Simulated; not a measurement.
# S2, r2SCAN: a self-consistent calculation at fixed positions

Program: an electronic-structure code (development build), plane waves with its own PAW datasets. The cell is a known structure type with other elements put in, then strained and with its atoms displaced. It was generated, and needn't be a real material.

## Input

Lengths are in Å, energies in eV and positions fractional. Keys for the starting density, mixing and convergence are left out.

```yaml
crystal:
  lattice:
    - [-0.009713, 2.778973, 2.813242]
    - [2.811424, 0.003069, 2.80046]
    - [2.788495, 2.743262, 0.025998]
  atoms:
    - { symbol: S, position: [0.973444, 0.99546, 0.031713] }
    - { symbol: S, position: [0.508501, 0.487148, 0.503111] }
kpoints:
  mp_grid: { grid: [6, 6, 6], shift: [0.5, 0.5, 0.5] }
magnetization:
  spin_polarized: false
scf:
  occupations: { method: fermi_dirac }
  lower_state_search: "off"
hamiltonian:
  pseudopotentials: { kind: paw }
  xc: r2scan
basis:
  ecutwfc: 500
```

## Result

- Free energy: -1809.8242 eV per cell, -904.9121 eV per atom (its zero depends on the PAW datasets)
- Energy extrapolated to zero smearing: -1809.8025 eV per cell
- Valence electrons: 12
- k-points at the start of the run: 108
- Spin: not polarised

Electrons near each atom are the smooth valence density's integral over a sphere (radii in Å: S 1.32). The spheres may overlap, only waves up to 11 Å⁻¹ are summed, and the values aren't ionic charges.

| Atom | Electrons |
|---|---|
| S 1 | 4.86 |
| S 2 | 4.86 |

Long-wave Fourier components of the smooth valence density, as its integral over the cell times exp(-iG·r), in electrons:

| h k l | d, Å | Re | Im |
|---|---|---|---|
| 1 0 0 | 3.240 | -0.03 | 0.59 |
| 1 1 1 | 3.224 | 0.00 | -0.03 |
| 0 1 0 | 3.219 | 0.01 | -0.14 |
| 0 0 1 | 3.184 | -0.05 | -0.47 |
| 0 1 1 | 2.805 | 4.32 | -0.24 |
| 1 1 0 | 2.794 | 4.28 | 0.48 |
| 1 0 1 | 2.759 | 4.21 | -0.22 |
| 1 2 1 | 1.984 | 1.46 | 0.08 |
| 1 -1 0 | 1.979 | 1.42 | 0.00 |
| 2 1 1 | 1.977 | 1.42 | 0.08 |
| 1 0 -1 | 1.974 | 1.36 | 0.23 |
| 1 1 2 | 1.955 | 1.33 | -0.14 |
| 0 1 -1 | 1.950 | 1.30 | 0.22 |
| 0 2 1 | 1.694 | 0.00 | -0.06 |

This state isn't known to be the ground state.
